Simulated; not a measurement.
# Si2Cu2La2, PBE0: a self-consistent calculation at fixed positions

Program: an electronic-structure code (development build), plane waves with its own PAW datasets. The cell is a known structure type with other elements put in, at an estimated volume. It was generated, and needn't be a real material.

## Input

Lengths are in Å, energies in eV and positions fractional. Keys for the starting density, mixing and convergence are left out.

```yaml
crystal:
  lattice:
    - [2.170717, 3.759786, 0.0]
    - [-2.170717, 3.759786, 0.0]
    - [0.0, 0.0, 7.400409]
  atoms:
    - { symbol: Si, position: [0.3333, 0.3334, 0.75] }
    - { symbol: Si, position: [0.6666, 0.6667, 0.25] }
    - { symbol: Cu, position: [0.3333, 0.3334, 0.25] }
    - { symbol: Cu, position: [0.6666, 0.6667, 0.75] }
    - { symbol: La, position: [0.0, 0.0, 0.0] }
    - { symbol: La, position: [0.0, 0.0, 0.5] }
kpoints:
  mp_grid: { grid: [3, 3, 2], shift: [0, 0, 0] }
magnetization:
  spin_polarized: false
scf:
  occupations: { method: methfessel_paxton, width: 0.065 }
hamiltonian:
  pseudopotentials: { kind: paw }
  xc: pbe0
basis:
  ecutwfc: 420
```

## Result

The hybrid ran on the mesh above. Its free energy and density were then corrected to a 5×5×3 mesh, by adding the change that a PBE run showed between the two meshes.

- Free energy: -27031.9460 eV per cell, -4505.3243 eV per atom (its zero depends on the PAW datasets)
- Valence electrons: 68
- k-points at the start of the run: 8
- Spin: not polarised

Electrons near each atom are the smooth valence density's integral over a sphere (radii in Å: Si 1.40, Cu 1.40, La 1.40). The spheres may overlap, only waves up to 11 Å⁻¹ are summed, and the values aren't ionic charges.

| Atom | Electrons |
|---|---|
| Si 1 | 3.47 |
| Si 2 | 3.47 |
| Cu 3 | 18.65 |
| Cu 4 | 18.65 |
| La 5 | 8.24 |
| La 6 | 8.24 |

Long-wave Fourier components of the smooth valence density, as its integral over the cell times exp(-iG·r), in electrons:

| h k l | d, Å | Re | Im |
|---|---|---|---|
| 0 1 0 | 3.760 | -6.82 | 0.01 |
| 1 0 0 | 3.760 | -6.82 | -0.01 |
| 1 1 0 | 3.760 | -6.81 | 0.00 |
| 0 0 2 | 3.700 | -24.4 | 0.00 |
| 0 1 1 | 3.352 | -23.9 | 0.01 |
| 0 1 -1 | 3.352 | 23.9 | -0.01 |
| 1 0 1 | 3.352 | -23.9 | -0.01 |
| 1 0 -1 | 3.352 | 23.9 | 0.01 |
| 1 1 1 | 3.352 | 23.9 | 0.00 |
| 1 1 -1 | 3.352 | -23.9 | 0.00 |
| 0 1 2 | 2.637 | 20.6 | 0.00 |
| 0 1 -2 | 2.637 | 20.6 | 0.00 |
| 1 0 2 | 2.637 | 20.6 | 0.00 |
| 1 0 -2 | 2.637 | 20.6 | 0.00 |

This state isn't known to be the ground state.
